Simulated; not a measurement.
# Al4C3, a composed functional: a self-consistent calculation at fixed positions

Program: an electronic-structure code (development build), plane waves with its own PAW datasets. The cell matches entry 2310414 of the Crystallography Open Database, at 1.000 times its volume per atom.

## Input

Lengths are in Å, energies in eV and positions fractional. Keys for the starting density, mixing and convergence are left out.

```yaml
crystal:
  lattice:
    - [0.0, -1.69781, 2.864826]
    - [0.650812, -1.568111, -2.864826]
    - [8.519898, 0.0, 0.0]
  atoms:
    - { symbol: Al, position: [0.295, 0.59, 0.115] }
    - { symbol: C, position: [0.219, 0.438, 0.343] }
    - { symbol: Al, position: [0.871, 0.742, 0.387] }
    - { symbol: Al, position: [0.704, 0.408, 0.888] }
    - { symbol: C, position: [0.783, 0.566, 0.651] }
    - { symbol: C, position: [0.0, 0.0, 0.0] }
    - { symbol: Al, position: [0.131, 0.262, 0.607] }
kpoints:
  mp_grid: { grid: [4, 4, 1], shift: [0, 0, 0] }
magnetization:
  spin_polarized: false
scf:
  occupations: { method: fermi_dirac }
hamiltonian:
  pseudopotentials: { kind: paw }
  xc: { exchange: pbe, correlation: pbe, exx: { coeff: 0.111 } }
basis:
  ecutwfc: 420
```

## Result

The hybrid ran on the mesh above. Its free energy and density were then corrected to a 6×6×2 mesh, by adding the change that a PBE run showed between the two meshes.

- Free energy: -2904.5930 eV per cell, -414.9419 eV per atom (its zero depends on the PAW datasets)
- Valence electrons: 24
- k-points at the start of the run: 7
- Spin: not polarised

Electrons near each atom are the smooth valence density's integral over a sphere (radii in Å: Al 1.40, C 1.06). The spheres may overlap, only waves up to 11 Å⁻¹ are summed, and the values aren't ionic charges.

| Atom | Electrons |
|---|---|
| Al 1 | 2.78 |
| C 2 | 4.16 |
| Al 3 | 3.08 |
| Al 4 | 2.69 |
| C 5 | 4.12 |
| C 6 | 3.93 |
| Al 7 | 3.08 |

Long-wave Fourier components of the smooth valence density, as its integral over the cell times exp(-iG·r), in electrons:

| h k l | d, Å | Re | Im |
|---|---|---|---|
| 0 0 1 | 8.300 | -0.71 | -0.18 |
| 0 0 2 | 4.150 | 1.54 | -0.09 |
| 1 0 0 | 2.865 | 3.73 | -0.02 |
| 1 -1 0 | 2.865 | 3.73 | 0.02 |
| 0 1 1 | 2.865 | 3.73 | 0.02 |
| 0 1 0 | 2.810 | -2.74 | 0.05 |
| 1 0 1 | 2.810 | -2.74 | -0.05 |
| 1 -1 -1 | 2.810 | -2.74 | 0.05 |
| 0 0 3 | 2.767 | 6.96 | 0.31 |
| 1 0 -1 | 2.617 | 4.89 | -0.05 |
| 0 1 2 | 2.617 | 4.89 | 0.05 |
| 1 -1 1 | 2.617 | 4.89 | 0.05 |
| 0 1 -1 | 2.496 | 4.88 | -0.12 |
| 1 0 2 | 2.496 | 4.88 | 0.12 |

This state isn't known to be the ground state.
